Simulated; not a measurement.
# Cu2Cd2F8, a composed functional +U: a self-consistent calculation at fixed positions

Program: an electronic-structure code (development build), plane waves with its own PAW datasets. The cell is a crystal's, with a point defect. It was generated, and needn't be a real material.

## Input

Lengths are in Å, energies in eV and positions fractional. Keys for the starting density, mixing and convergence are left out.

```yaml
crystal:
  lattice:
    - [-0.043537, 5.349274, 0.071818]
    - [5.413188, -0.043537, -0.0364]
    - [2.720078, 2.583314, -5.241329]
  atoms:
    - { symbol: Cu, position: [0.265125, 0.267786, 0.494495], spin: 1.0 }
    - { symbol: Cd, position: [0.735297, 0.740259, 0.516865] }
    - { symbol: Cd, position: [0.520535, 0.045884, 0.983018] }
    - { symbol: Cu, position: [0.000441, 0.488076, 0.98702], spin: -1.0 }
    - { symbol: F, position: [0.791515, 0.307475, 0.736158] }
    - { symbol: F, position: [0.274395, 0.433614, 0.74756] }
    - { symbol: F, position: [0.44461, 0.929322, 0.774976] }
    - { symbol: F, position: [0.971492, 0.804437, 0.739048] }
    - { symbol: F, position: [0.700605, 0.569535, 0.241156] }
    - { symbol: F, position: [0.187613, 0.708216, 0.258595] }
    - { symbol: F, position: [0.050175, 0.18206, 0.256401] }
    - { symbol: F, position: [0.54509, 0.048201, 0.299248] }
kpoints:
  mp_grid: { grid: [4, 4, 4], shift: [0.5, 0.0, 0.5] }
magnetization:
  spin_polarized: true
scf:
  occupations: { method: fermi_dirac }
  lower_state_search: "off"
hamiltonian:
  pseudopotentials: { kind: paw }
  xc:
    exchange: { pbe: { weight: 1.0, kappa: 0.96, mu: 0.2256 } }
    correlation: { pbe: 1.0 }
  hubbard:
    projectors: all-electron-ortho-atomic
    sites: [{ species: Cu, l: d, u_eff: 6.28 }]
basis:
  ecutwfc: 420
```

## Result

- Free energy: -36253.0493 eV per cell, -3021.0874 eV per atom (its zero depends on the PAW datasets)
- Energy extrapolated to zero smearing: -36252.9798 eV per cell
- Valence electrons: 134
- k-points at the start of the run: 32
- Spin: collinear
- Total spin moment of the cell: about -0.1 μB

Electrons near each atom are the smooth valence density's integral over a sphere (radii in Å: Cu 1.40, Cd 1.40, F 0.96). The spheres may overlap, only waves up to 11 Å⁻¹ are summed, and the values aren't ionic charges. The spin moments are the program's own, from other spheres that don't overlap.

| Atom | Electrons | Spin moment, μB |
|---|---|---|
| Cu 1 | 17.95 | 0.28 |
| Cd 2 | 18.50 | 0.00 |
| Cd 3 | 19.83 | 0.12 |
| Cu 4 | 19.07 | -0.74 |
| F 5 | 6.91 | 0.06 |
| F 6 | 6.74 | -0.04 |
| F 7 | 6.75 | 0.09 |
| F 8 | 6.71 | -0.04 |
| F 9 | 6.67 | -0.02 |
| F 10 | 6.66 | 0.10 |
| F 11 | 6.69 | -0.03 |
| F 12 | 6.69 | 0.07 |

Long-wave Fourier components of the smooth valence density, as its integral over the cell times exp(-iG·r), in electrons:

| h k l | d, Å | Re | Im |
|---|---|---|---|
| 0 0 1 | 5.257 | -2.59 | 4.50 |
| 0 1 1 | 4.838 | 0.32 | -5.51 |
| 1 0 0 | 4.818 | -1.52 | 0.70 |
| 0 1 0 | 4.787 | -2.43 | -4.60 |
| 1 0 1 | 4.716 | 1.80 | 1.44 |
| 1 -1 0 | 3.834 | -9.25 | -1.54 |
| 1 1 1 | 3.774 | -8.33 | -1.76 |
| 1 -1 -1 | 3.141 | -54.6 | 2.00 |
| 1 1 0 | 3.080 | -55.0 | 4.48 |
| 1 -1 1 | 3.057 | -54.9 | -5.19 |
| 1 1 2 | 3.052 | -56.8 | -0.67 |
| 1 0 -1 | 2.968 | 4.81 | 2.34 |
| 0 1 2 | 2.960 | 1.03 | -1.63 |
| 0 1 -1 | 2.925 | 0.42 | -1.70 |

A later search on this cell and these settings reached a state 14 meV per atom lower, so the state above isn't the ground state.
